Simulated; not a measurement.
# Ta3NaBeH3, PBEsol: a self-consistent calculation at fixed positions

Program: an electronic-structure code (development build), plane waves with its own PAW datasets. The cell is a stack of two films. It was generated, and needn't be a real material.

## Input

Lengths are in Å, energies in eV and positions fractional. Keys for the starting density, mixing and convergence are left out.

```yaml
crystal:
  lattice:
    - [3.875036, 0.006446, -0.038396]
    - [-0.004975, -3.144967, 0.013466]
    - [-0.076893, -0.034942, 8.320338]
  atoms:
    - { symbol: Ta, position: [0.339572, 0.497985, 0.084867] }
    - { symbol: Ta, position: [0.853494, 0.21763, 0.283055] }
    - { symbol: Ta, position: [0.348482, 0.862227, 0.467042] }
    - { symbol: Na, position: [0.531145, 0.889732, 0.713998] }
    - { symbol: Be, position: [0.988791, 0.426274, 0.894795] }
    - { symbol: H, position: [0.03398, 0.931452, 0.883101] }
    - { symbol: H, position: [0.51283, 0.423227, 0.889269] }
    - { symbol: H, position: [0.000729, 0.38557, 0.711677] }
kpoints:
  mp_grid: { grid: [5, 6, 2], shift: [0.5, 0.0, 0.5] }
magnetization:
  spin_polarized: false
scf:
  occupations: { method: fermi_dirac, width: 0.0359 }
  lower_state_search: "off"
hamiltonian:
  pseudopotentials: { kind: paw }
  xc: pbesol
basis:
  ecutwfc: 420
```

## Result

- Free energy: -31025.3352 eV per cell, -3878.1669 eV per atom (its zero depends on the PAW datasets)
- Energy extrapolated to zero smearing: -31025.3250 eV per cell
- Valence electrons: 53
- k-points at the start of the run: 30
- Spin: not polarised

Electrons near each atom are the smooth valence density's integral over a sphere (radii in Å: Ta 1.40, Na 1.40, Be 1.31, H 0.66). The spheres may overlap, only waves up to 11 Å⁻¹ are summed, and the values aren't ionic charges.

| Atom | Electrons |
|---|---|
| Ta 1 | 11.39 |
| Ta 2 | 11.34 |
| Ta 3 | 11.23 |
| Na 4 | 8.78 |
| Be 5 | 2.57 |
| H 6 | 0.65 |
| H 7 | 0.71 |
| H 8 | 0.63 |

Long-wave Fourier components of the smooth valence density, as its integral over the cell times exp(-iG·r), in electrons:

| h k l | d, Å | Re | Im |
|---|---|---|---|
| 0 0 1 | 8.319 | -3.15 | -8.49 |
| 0 0 2 | 4.160 | -2.62 | -1.47 |
| 1 0 0 | 3.874 | -9.59 | -5.87 |
| 1 0 -1 | 3.538 | 1.83 | 5.86 |
| 1 0 1 | 3.487 | 1.94 | -8.10 |
| 0 1 0 | 3.145 | 2.89 | 1.75 |
| 0 1 1 | 2.950 | -20.0 | 0.58 |
| 0 1 -1 | 2.933 | -2.69 | -9.71 |
| 1 0 -2 | 2.862 | 0.69 | -18.6 |
| 1 0 2 | 2.808 | -6.57 | -6.64 |
| 0 0 3 | 2.773 | 1.99 | -8.63 |
| 0 1 2 | 2.519 | -2.39 | 9.28 |
| 0 1 -2 | 2.498 | -6.32 | 0.59 |
| 1 -1 0 | 2.446 | -8.95 | 12.0 |

This state isn't known to be the ground state.
